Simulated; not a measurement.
# Co3TbSb2, r2SCAN: a self-consistent calculation at fixed positions

Program: an electronic-structure code (development build), plane waves with its own PAW datasets. The cell is a slab in vacuum. It was generated, and needn't be a real material.

## Input

Lengths are in Å, energies in eV and positions fractional. Keys for the starting density, mixing and convergence are left out.

```yaml
crystal:
  lattice:
    - [10.810852, 0.0, 0.0]
    - [4.52501, -8.599199, 0.0]
    - [0.0, 0.0, 15.605567]
  atoms:
    - { symbol: Co, position: [0.310517, 0.593309, 0.217293], spin: 3.0 }
    - { symbol: Co, position: [0.965817, 0.466933, 0.074542], spin: 3.0 }
    - { symbol: Co, position: [0.298784, 0.097666, 0.198622], spin: 3.0 }
    - { symbol: Tb, position: [0.827291, 0.070249, 0.215788], spin: 6.0 }
    - { symbol: Sb, position: [0.279942, 0.366305, 0.061671], spin: 0.0 }
    - { symbol: Sb, position: [0.574109, 0.73128, 0.104715], spin: 0.0 }
kpoints:
  mp_grid: { grid: [2, 2, 1], shift: [0.0, 0.0, 0.0] }
magnetization:
  spin_polarized: true
scf:
  occupations: { method: fermi_dirac }
hamiltonian:
  pseudopotentials: { kind: paw }
  xc: r2scan
basis:
  ecutwfc: 500
```

## Result

- Free energy: -38331.9623 eV per cell, -6388.6604 eV per atom (its zero depends on the PAW datasets)
- Energy extrapolated to zero smearing: -38331.8524 eV per cell
- Valence electrons: 100
- k-points at the start of the run: 4
- Spin: collinear
- Total spin moment of the cell: about 14.0 μB

Electrons near each atom are the smooth valence density's integral over a sphere (radii in Å: Co 1.39, Tb 1.40, Sb 1.40). The spheres may overlap, only waves up to 11 Å⁻¹ are summed, and the values aren't ionic charges. The spin moments are the program's own, from other spheres that don't overlap.

| Atom | Electrons | Spin moment, μB |
|---|---|---|
| Co 1 | 15.69 | 2.41 |
| Co 2 | 15.71 | 2.26 |
| Co 3 | 15.68 | 2.37 |
| Tb 4 | 16.55 | 5.45 |
| Sb 5 | 12.81 | -0.34 |
| Sb 6 | 12.82 | 1.31 |

Long-wave Fourier components of the smooth valence density, as its integral over the cell times exp(-iG·r), in electrons:

| h k l | d, Å | Re | Im |
|---|---|---|---|
| 0 0 1 | 15.606 | 52.9 | -72.3 |
| 1 0 0 | 9.567 | -2.11 | -19.4 |
| 1 1 0 | 8.728 | -13.9 | 1.11 |
| 0 1 0 | 8.599 | -11.6 | -7.60 |
| 1 0 1 | 8.156 | -13.5 | -5.33 |
| 1 0 -1 | 8.156 | 15.1 | -13.5 |
| 0 0 2 | 7.803 | -20.3 | -59.1 |
| 1 1 1 | 7.617 | -19.9 | -6.40 |
| 1 1 -1 | 7.617 | -25.8 | -3.67 |
| 0 1 1 | 7.532 | -23.1 | -6.91 |
| 0 1 -1 | 7.532 | -14.8 | -1.58 |
| 1 0 2 | 6.047 | -2.95 | 9.14 |
| 1 0 -2 | 6.047 | 16.1 | 3.82 |
| 1 1 2 | 5.817 | -36.0 | 9.22 |

A later search on this cell and these settings reached a state 1.5 meV per atom lower, so the state above isn't the ground state. An open f shell has many self-consistent states, and a run often ends in a higher one.
